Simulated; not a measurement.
# YIr2I2, r2SCAN: a self-consistent calculation at fixed positions

Program: an electronic-structure code (development build), plane waves with its own PAW datasets. The cell is a known structure type with other elements put in, at an estimated volume. It was generated, and needn't be a real material.

## Input

Lengths are in Å, energies in eV and positions fractional. Keys for the starting density, mixing and convergence are left out.

```yaml
crystal:
  lattice:
    - [0.0, 4.738857, 0.0]
    - [4.738857, 0.0, 0.0]
    - [2.369429, 2.369429, -5.794862]
  atoms:
    - { symbol: "Y", position: [0.0, 0.0, 0.0] }
    - { symbol: Ir, position: [0.75, 0.25, 0.5] }
    - { symbol: Ir, position: [0.25, 0.75, 0.5] }
    - { symbol: I, position: [0.375, 0.375, 0.25] }
    - { symbol: I, position: [0.625, 0.625, 0.75] }
kpoints:
  mp_grid: { grid: [4, 4, 3], shift: [0.5, 0.5, 0.5] }
magnetization:
  spin_polarized: false
scf:
  occupations: { method: fermi_dirac }
  lower_state_search: "off"
hamiltonian:
  pseudopotentials: { kind: paw }
  xc: r2scan
basis:
  ecutwfc: 500
```

## Result

- Free energy: -42809.0449 eV per cell, -8561.8090 eV per atom (its zero depends on the PAW datasets)
- Energy extrapolated to zero smearing: -42808.9739 eV per cell
- Valence electrons: 79
- k-points at the start of the run: 16
- Spin: not polarised

Electrons near each atom are the smooth valence density's integral over a sphere (radii in Å: Y 1.40, Ir 1.40, I 1.40). The spheres may overlap, only waves up to 11 Å⁻¹ are summed, and the values aren't ionic charges.

| Atom | Electrons |
|---|---|
| Y 1 | 8.57 |
| Ir 2 | 15.82 |
| Ir 3 | 15.82 |
| I 4 | 15.14 |
| I 5 | 15.14 |

Long-wave Fourier components of the smooth valence density, as its integral over the cell times exp(-iG·r), in electrons:

| h k l | d, Å | Re | Im |
|---|---|---|---|
| 0 0 1 | 5.795 | -20.9 | 0.00 |
| 0 1 0 | 4.386 | -11.1 | 0.00 |
| 0 1 1 | 4.386 | -11.1 | 0.00 |
| 1 0 0 | 4.386 | -11.1 | 0.00 |
| 1 0 1 | 4.386 | -11.1 | 0.00 |
| 1 -1 0 | 3.351 | 5.49 | 0.00 |
| 1 1 1 | 3.351 | 5.48 | 0.00 |
| 0 1 2 | 2.994 | 19.1 | 0.00 |
| 0 1 -1 | 2.994 | 19.1 | 0.00 |
| 1 0 2 | 2.994 | 19.1 | 0.00 |
| 1 0 -1 | 2.994 | 19.1 | 0.00 |
| 1 -1 1 | 2.901 | 24.3 | 0.00 |
| 1 -1 -1 | 2.901 | 24.3 | 0.00 |
| 1 1 0 | 2.901 | 24.3 | 0.00 |

This state isn't known to be the ground state.
